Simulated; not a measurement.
# Cd, PBE: a self-consistent calculation at fixed positions

Program: an electronic-structure code (development build), plane waves with its own PAW datasets. The cell is a known structure type with other elements put in, then strained and with its atoms displaced. It was generated, and needn't be a real material.

## Input

Lengths are in Å, energies in eV and positions fractional. Keys for the starting density, mixing and convergence are left out.

```yaml
crystal:
  lattice:
    - [0.014582, 2.291141, 2.328661]
    - [2.340088, -0.031956, 2.3752]
    - [2.319041, 2.316632, -0.010909]
  atoms:
    - { symbol: Cd, position: [0.997733, 0.954438, 0.934666] }
kpoints:
  mp_grid: { grid: [7, 7, 7], shift: [0.5, 0.5, 0.0] }
magnetization:
  spin_polarized: false
scf:
  occupations: { method: gaussian, width: 0.0879 }
  lower_state_search: "off"
hamiltonian:
  pseudopotentials: { kind: paw }
  xc: pbe
basis:
  ecutwfc: 420
```

## Result

- Free energy: -8254.4234 eV per cell, -8254.4234 eV per atom (its zero depends on the PAW datasets)
- Energy extrapolated to zero smearing: -8254.4226 eV per cell
- Valence electrons: 20
- k-points at the start of the run: 172
- Spin: not polarised

Electrons near each atom are the smooth valence density's integral over a sphere (radii in Å: Cd 1.40). The spheres may overlap, only waves up to 11 Å⁻¹ are summed, and the values aren't ionic charges.

| Atom | Electrons |
|---|---|
| Cd 1 | 18.62 |

Long-wave Fourier components of the smooth valence density, as its integral over the cell times exp(-iG·r), in electrons:

| h k l | d, Å | Re | Im |
|---|---|---|---|
| 0 1 0 | 2.732 | 12.0 | 3.55 |
| 0 0 1 | 2.700 | 11.4 | 4.96 |
| 1 1 1 | 2.683 | 9.37 | 8.07 |
| 1 0 0 | 2.661 | 12.3 | 0.17 |
| 1 1 0 | 2.357 | 10.6 | 3.27 |
| 0 1 1 | 2.322 | 8.36 | 6.99 |
| 1 0 1 | 2.319 | 9.91 | 4.48 |
| 0 1 -1 | 1.674 | 7.13 | -0.89 |
| 1 2 1 | 1.667 | 3.87 | 5.99 |
| 1 -1 0 | 1.643 | 6.71 | -1.87 |
| 1 0 -1 | 1.642 | 6.42 | -2.68 |
| 1 1 2 | 1.639 | 3.01 | 6.25 |
| 2 1 1 | 1.633 | 5.16 | 4.57 |
| 1 2 0 | 1.433 | 4.44 | 2.95 |

This state isn't known to be the ground state.
